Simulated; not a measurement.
# FeBaAg2Se4, a composed functional +U: a self-consistent calculation at fixed positions

Program: an electronic-structure code (development build), plane waves with its own PAW datasets. The cell is a crystal's, with a point defect. It was generated, and needn't be a real material.

## Input

Lengths are in Å, energies in eV and positions fractional. Keys for the starting density, mixing and convergence are left out.

```yaml
crystal:
  lattice:
    - [-3.6911, 3.877845, 4.21513]
    - [3.586682, -3.604316, 3.885114]
    - [3.531477, 3.449199, -3.974413]
  atoms:
    - { symbol: Fe, position: [0.496517, 0.487019, 0.009065] }
    - { symbol: Ba, position: [0.015937, 0.019195, 0.001156] }
    - { symbol: Ag, position: [0.702398, 0.204746, 0.5015] }
    - { symbol: Ag, position: [0.272138, 0.76711, 0.478632] }
    - { symbol: Se, position: [0.824017, 0.850122, 0.333869] }
    - { symbol: Se, position: [0.470786, 0.42946, 0.60529] }
    - { symbol: Se, position: [0.099853, 0.527807, 0.995514] }
    - { symbol: Se, position: [0.519785, 0.144616, 0.009171] }
kpoints:
  mp_grid: { grid: [3, 4, 4], shift: [0.0, 0.5, 0.0] }
magnetization:
  spin_polarized: false
scf:
  occupations: { method: fermi_dirac }
  lower_state_search: "off"
hamiltonian:
  pseudopotentials: { kind: paw }
  xc: { exchange: r2scan, correlation: pbe }
  hubbard:
    projectors: all-electron-ortho-atomic
    sites: [{ species: Fe, l: d, u_eff: 4.25 }]
total_charge: -2
basis:
  ecutwfc: 500
```

## Result

- Free energy: -47551.0164 eV per cell, -5943.8770 eV per atom (its zero depends on the PAW datasets)
- Energy extrapolated to zero smearing: -47551.0160 eV per cell
- Valence electrons: 130
- k-points at the start of the run: 24
- Spin: not polarised

Electrons near each atom are the smooth valence density's integral over a sphere (radii in Å: Fe 1.40, Ba 1.40, Ag 1.40, Se 1.40). The spheres may overlap, only waves up to 11 Å⁻¹ are summed, and the values aren't ionic charges.

| Atom | Electrons |
|---|---|
| Fe 1 | 15.77 |
| Ba 2 | 7.43 |
| Ag 3 | 18.18 |
| Ag 4 | 18.07 |
| Se 5 | 15.36 |
| Se 6 | 15.29 |
| Se 7 | 15.29 |
| Se 8 | 15.35 |

Eigenvalues of the Hubbard occupation matrices (for one spin):

- Fe 1 3d: 0.18 0.19 0.98 0.98 0.99

Long-wave Fourier components of the smooth valence density, as its integral over the cell times exp(-iG·r), in electrons:

| h k l | d, Å | Re | Im |
|---|---|---|---|
| 1 0 0 | 5.609 | -24.9 | 1.99 |
| 1 0 -1 | 5.403 | -5.50 | 0.53 |
| 0 1 0 | 5.279 | -10.7 | -4.69 |
| 0 1 -1 | 5.253 | -28.3 | 3.36 |
| 1 -1 0 | 5.209 | -7.32 | -5.57 |
| 0 0 1 | 4.993 | -2.19 | -6.73 |
| 1 1 -1 | 4.043 | -34.8 | -4.98 |
| 1 -1 1 | 3.655 | 13.3 | -4.73 |
| 1 -1 -1 | 3.556 | 7.05 | -0.80 |
| 2 0 -1 | 3.297 | 43.3 | -31.4 |
| 1 1 0 | 3.187 | 29.4 | 39.1 |
| 2 -1 0 | 3.140 | -5.95 | 29.2 |
| 0 2 -1 | 3.099 | 38.4 | -30.3 |
| 1 1 -2 | 3.099 | 29.7 | 30.0 |

This state isn't known to be the ground state.
